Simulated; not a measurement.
# Nd2Ir2P2, PBE: a self-consistent calculation at fixed positions

Program: an electronic-structure code (development build), plane waves with its own PAW datasets. The cell is a known structure type with other elements put in, then strained and with its atoms displaced. It was generated, and needn't be a real material.

## Input

Lengths are in Å, energies in eV and positions fractional. Keys for the starting density, mixing and convergence are left out.

```yaml
crystal:
  lattice:
    - [2.022112, 3.658956, -0.006548]
    - [-1.939131, 3.611048, -0.044723]
    - [0.069461, -0.053861, 7.77939]
  atoms:
    - { symbol: Nd, position: [0.00614, 0.017751, 0.505282] }
    - { symbol: Nd, position: [0.011294, 0.000809, 0.011224] }
    - { symbol: Ir, position: [0.647423, 0.652456, 0.75585] }
    - { symbol: Ir, position: [0.339049, 0.314023, 0.252032] }
    - { symbol: P, position: [0.339653, 0.319358, 0.771611] }
    - { symbol: P, position: [0.63827, 0.686083, 0.23185] }
kpoints:
  mp_grid: { grid: [5, 5, 3], shift: [0.0, 0.0, 0.0] }
magnetization:
  spin_polarized: false
scf:
  occupations: { method: fermi_dirac }
  lower_state_search: "off"
hamiltonian:
  pseudopotentials: { kind: paw }
  xc: pbe
basis:
  ecutwfc: 420
```

## Result

- Free energy: -40047.6063 eV per cell, -6674.6011 eV per atom (its zero depends on the PAW datasets)
- Energy extrapolated to zero smearing: -40047.1161 eV per cell
- Valence electrons: 72
- k-points at the start of the run: 38
- Spin: not polarised

Electrons near each atom are the smooth valence density's integral over a sphere (radii in Å: Nd 1.40, Ir 1.40, P 1.39). The spheres may overlap, only waves up to 11 Å⁻¹ are summed, and the values aren't ionic charges.

| Atom | Electrons |
|---|---|
| Nd 1 | 11.61 |
| Nd 2 | 11.69 |
| Ir 3 | 16.28 |
| Ir 4 | 16.33 |
| P 5 | 5.07 |
| P 6 | 5.21 |

Long-wave Fourier components of the smooth valence density, as its integral over the cell times exp(-iG·r), in electrons:

| h k l | d, Å | Re | Im |
|---|---|---|---|
| 0 0 1 | 7.778 | 1.45 | -0.48 |
| 0 0 2 | 3.889 | -12.6 | -0.48 |
| 1 1 0 | 3.634 | 3.29 | -3.56 |
| 1 0 0 | 3.512 | -0.17 | -1.63 |
| 0 1 0 | 3.443 | 2.54 | -2.05 |
| 1 1 -1 | 3.311 | -15.9 | -2.38 |
| 1 1 1 | 3.274 | 15.2 | 2.49 |
| 1 0 1 | 3.213 | -14.8 | -0.63 |
| 1 0 -1 | 3.189 | 13.7 | 0.90 |
| 0 1 -1 | 3.176 | 14.3 | 3.44 |
| 0 1 1 | 3.122 | -14.8 | -1.11 |
| 1 1 -2 | 2.674 | 20.2 | 1.52 |
| 1 1 2 | 2.636 | 19.2 | -1.51 |
| 1 0 2 | 2.619 | 21.9 | -1.65 |

This state isn't known to be the ground state.
